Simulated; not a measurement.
# TeF, a composed functional: a self-consistent calculation at fixed positions

Program: an electronic-structure code (development build), plane waves with its own PAW datasets. The cell is a known structure type with other elements put in, at an estimated volume. It was generated, and needn't be a real material.

## Input

Lengths are in Å, energies in eV and positions fractional. Keys for the starting density, mixing and convergence are left out.

```yaml
crystal:
  lattice:
    - [0.0, 2.879716, 2.879716]
    - [2.879716, 0.0, 2.879716]
    - [2.879716, 2.879716, 0.0]
  atoms:
    - { symbol: Te, position: [0.25, 0.25, 0.25] }
    - { symbol: F, position: [0.0, 0.0, 0.0] }
kpoints:
  mp_grid: { grid: [5, 5, 5], shift: [0.0, 0.0, 0.0] }
magnetization:
  spin_polarized: false
scf:
  occupations: { method: fermi_dirac }
  lower_state_search: "off"
hamiltonian:
  pseudopotentials: { kind: paw }
  xc: { exchange: r2scan, correlation: pbesol }
basis:
  ecutwfc: 500
```

## Result

- Free energy: -7812.4669 eV per cell, -3906.2334 eV per atom (its zero depends on the PAW datasets)
- Energy extrapolated to zero smearing: -7812.4371 eV per cell
- Valence electrons: 23
- k-points at the start of the run: 10
- Spin: not polarised

Electrons near each atom are the smooth valence density's integral over a sphere (radii in Å: Te 1.40, F 0.96). The spheres may overlap, only waves up to 11 Å⁻¹ are summed, and the values aren't ionic charges.

| Atom | Electrons |
|---|---|
| Te 1 | 13.66 |
| F 2 | 6.67 |

Long-wave Fourier components of the smooth valence density, as its integral over the cell times exp(-iG·r), in electrons:

| h k l | d, Å | Re | Im |
|---|---|---|---|
| 0 0 1 | 3.325 | 5.68 | -10.0 |
| 0 1 0 | 3.325 | 5.68 | -10.0 |
| 1 0 0 | 3.325 | 5.68 | -10.0 |
| 1 1 1 | 3.325 | 5.68 | 10.0 |
| 0 1 1 | 2.880 | -3.57 | 0.00 |
| 1 0 1 | 2.880 | -3.57 | 0.00 |
| 1 1 0 | 2.880 | -3.57 | 0.00 |
| 0 1 -1 | 2.036 | 10.2 | 0.00 |
| 1 0 -1 | 2.036 | 10.2 | 0.00 |
| 1 1 2 | 2.036 | 10.2 | 0.00 |
| 1 2 1 | 2.036 | 10.2 | 0.00 |
| 1 -1 0 | 2.036 | 10.2 | 0.00 |
| 2 1 1 | 2.036 | 10.2 | 0.00 |
| 0 1 2 | 1.736 | 3.35 | 4.94 |

This state isn't known to be the ground state.
